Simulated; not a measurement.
# HoSe, PBE: a self-consistent calculation at fixed positions

Program: an electronic-structure code (development build), plane waves with its own PAW datasets. The cell is a known structure type with other elements put in, then strained and with its atoms displaced. It was generated, and needn't be a real material.

## Input

Lengths are in Å, energies in eV and positions fractional. Keys for the starting density, mixing and convergence are left out.

```yaml
crystal:
  lattice:
    - [-0.006614, 2.782451, 2.807662]
    - [2.7942, 0.003057, 2.797991]
    - [2.830142, 2.808722, -0.032885]
  atoms:
    - { symbol: Ho, position: [0.972863, 0.048746, 0.980748] }
    - { symbol: Se, position: [0.415091, 0.51118, 0.520966] }
kpoints:
  mp_grid: { grid: [6, 6, 6], shift: [0.0, 0.5, 0.0] }
magnetization:
  spin_polarized: false
scf:
  occupations: { method: fermi_dirac }
  lower_state_search: "off"
hamiltonian:
  pseudopotentials: { kind: paw }
  xc: pbe
basis:
  ecutwfc: 420
```

## Result

- Free energy: -16789.6873 eV per cell, -8394.8437 eV per atom (its zero depends on the PAW datasets)
- Energy extrapolated to zero smearing: -16789.3654 eV per cell
- Valence electrons: 37
- k-points at the start of the run: 108
- Spin: not polarised

Electrons near each atom are the smooth valence density's integral over a sphere (radii in Å: Ho 1.40, Se 1.40). The spheres may overlap, only waves up to 11 Å⁻¹ are summed, and the values aren't ionic charges.

| Atom | Electrons |
|---|---|
| Ho 1 | 19.12 |
| Se 2 | 15.30 |

Long-wave Fourier components of the smooth valence density, as its integral over the cell times exp(-iG·r), in electrons:

| h k l | d, Å | Re | Im |
|---|---|---|---|
| 0 0 1 | 3.281 | 2.85 | 3.28 |
| 1 0 0 | 3.240 | 4.23 | -3.43 |
| 1 1 1 | 3.230 | 3.46 | -3.96 |
| 0 1 0 | 3.225 | 2.19 | -3.52 |
| 1 1 0 | 2.819 | 22.3 | 2.93 |
| 0 1 1 | 2.815 | 23.1 | -4.50 |
| 1 0 1 | 2.794 | 22.0 | 7.80 |
| 1 0 -1 | 2.007 | 15.6 | 5.28 |
| 1 1 2 | 1.993 | 16.9 | 2.53 |
| 0 1 -1 | 1.992 | 16.2 | -3.40 |
| 1 2 1 | 1.977 | 16.2 | -0.94 |
| 2 1 1 | 1.976 | 14.1 | 7.28 |
| 1 -1 0 | 1.973 | 14.6 | 8.61 |
| 1 1 -1 | 1.711 | 1.98 | -5.59 |

This state isn't known to be the ground state.
